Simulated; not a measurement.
# Au2Ho2Tl2, a composed functional: a self-consistent calculation at fixed positions

Program: an electronic-structure code (development build), plane waves with its own PAW datasets. The cell is a known structure type with other elements put in, then strained and with its atoms displaced. It was generated, and needn't be a real material.

## Input

Lengths are in Å, energies in eV and positions fractional. Keys for the starting density, mixing and convergence are left out.

```yaml
crystal:
  lattice:
    - [4.678599, -0.028398, 0.003409]
    - [-2.363893, 4.078311, -0.001946]
    - [0.005682, -0.000465, 7.841799]
  atoms:
    - { symbol: Au, position: [0.32004, 0.674965, 0.044282] }
    - { symbol: Au, position: [0.657156, 0.341216, 0.543414] }
    - { symbol: Ho, position: [0.997054, 0.971218, 0.268216] }
    - { symbol: Ho, position: [0.979353, 0.990155, 0.759867] }
    - { symbol: Tl, position: [0.337117, 0.662251, 0.463041] }
    - { symbol: Tl, position: [0.670417, 0.336112, 0.985273] }
kpoints:
  mp_grid: { grid: [5, 5, 3], shift: [0.5, 0.0, 0.0] }
magnetization:
  spin_polarized: false
scf:
  occupations: { method: fermi_dirac }
  lower_state_search: "off"
hamiltonian:
  pseudopotentials: { kind: paw }
  xc: { exchange: { pbe: 0.41, b88: 0.59 }, correlation: pbe }
basis:
  ecutwfc: 420
```

## Result

- Free energy: -71960.3132 eV per cell, -11993.3855 eV per atom (its zero depends on the PAW datasets)
- Energy extrapolated to zero smearing: -71959.6019 eV per cell
- Valence electrons: 106
- k-points at the start of the run: 38
- Spin: not polarised

Electrons near each atom are the smooth valence density's integral over a sphere (radii in Å: Au 1.40, Ho 1.40, Tl 1.40). The spheres may overlap, only waves up to 11 Å⁻¹ are summed, and the values aren't ionic charges.

| Atom | Electrons |
|---|---|
| Au 1 | 17.92 |
| Au 2 | 17.90 |
| Ho 3 | 18.90 |
| Ho 4 | 18.86 |
| Tl 5 | 11.49 |
| Tl 6 | 11.48 |

Long-wave Fourier components of the smooth valence density, as its integral over the cell times exp(-iG·r), in electrons:

| h k l | d, Å | Re | Im |
|---|---|---|---|
| 0 0 1 | 7.842 | -0.78 | -1.62 |
| 1 -1 0 | 4.076 | 8.53 | -3.09 |
| 0 1 0 | 4.064 | 8.05 | 4.60 |
| 1 0 0 | 4.034 | 8.84 | 1.57 |
| 0 0 2 | 3.921 | 9.60 | -3.76 |
| 1 -1 1 | 3.619 | 1.18 | 9.83 |
| 1 -1 -1 | 3.615 | -9.17 | 6.78 |
| 0 1 -1 | 3.608 | -10.1 | 7.80 |
| 0 1 1 | 3.608 | 10.8 | 8.97 |
| 1 0 1 | 3.589 | -9.28 | -8.33 |
| 1 0 -1 | 3.585 | 11.4 | -8.59 |
| 1 -1 2 | 2.828 | -42.6 | 8.08 |
| 1 -1 -2 | 2.824 | -38.9 | -8.89 |
| 0 1 -2 | 2.822 | -39.3 | -11.3 |

This state isn't known to be the ground state.
